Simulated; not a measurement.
# CsGdS2, PBE: a self-consistent calculation at fixed positions

Program: an electronic-structure code (development build), plane waves with its own PAW datasets. The cell matches entry 4004081 of the Crystallography Open Database, at 1.012 times its volume per atom.

## Input

Lengths are in Å, energies in eV and positions fractional. Keys for the starting density, mixing and convergence are left out.

```yaml
crystal:
  lattice:
    - [2.06677, 3.579745, 0.0]
    - [-2.06677, 3.579745, 0.0]
    - [-2.06677, 1.193245, 8.045324]
  atoms:
    - { symbol: Cs, position: [0.0, 0.0, 0.0] }
    - { symbol: Gd, position: [0.5, 0.0, 0.5] }
    - { symbol: S, position: [0.2336, 0.5328, 0.7008] }
    - { symbol: S, position: [0.7664, 0.4672, 0.2992] }
kpoints:
  mp_grid: { grid: [5, 5, 3], shift: [0.0, 0.0, 0.0] }
magnetization:
  spin_polarized: false
scf:
  occupations: { method: fermi_dirac }
  lower_state_search: "off"
hamiltonian:
  pseudopotentials: { kind: paw }
  xc: pbe
basis:
  ecutwfc: 420
```

## Result

- Free energy: -16806.8558 eV per cell, -4201.7139 eV per atom (its zero depends on the PAW datasets)
- Energy extrapolated to zero smearing: -16806.4298 eV per cell
- Valence electrons: 39
- k-points at the start of the run: 24
- Spin: not polarised

Electrons near each atom are the smooth valence density's integral over a sphere (radii in Å: Cs 1.40, Gd 1.40, S 1.32). The spheres may overlap, only waves up to 11 Å⁻¹ are summed, and the values aren't ionic charges.

| Atom | Electrons |
|---|---|
| Cs 1 | 6.72 |
| Gd 2 | 15.71 |
| S 3 | 5.30 |
| S 4 | 5.30 |

Long-wave Fourier components of the smooth valence density, as its integral over the cell times exp(-iG·r), in electrons:

| h k l | d, Å | Re | Im |
|---|---|---|---|
| 0 0 1 | 8.045 | -12.2 | 0.00 |
| 0 0 2 | 4.023 | 11.0 | 0.00 |
| 1 0 0 | 3.541 | -7.11 | 0.00 |
| 1 1 0 | 3.541 | -7.11 | 0.00 |
| 0 1 1 | 3.541 | -7.11 | 0.00 |
| 1 0 -1 | 3.432 | 8.98 | 0.00 |
| 1 1 1 | 3.432 | 8.98 | 0.00 |
| 0 1 0 | 3.432 | 8.98 | 0.00 |
| 1 0 1 | 3.079 | 19.0 | 0.00 |
| 1 1 -1 | 3.079 | 19.0 | 0.00 |
| 0 1 2 | 3.079 | 19.0 | 0.00 |
| 1 0 -2 | 2.875 | -4.96 | 0.00 |
| 1 1 2 | 2.875 | -4.96 | 0.00 |
| 0 1 -1 | 2.875 | -4.96 | 0.00 |

This state isn't known to be the ground state.
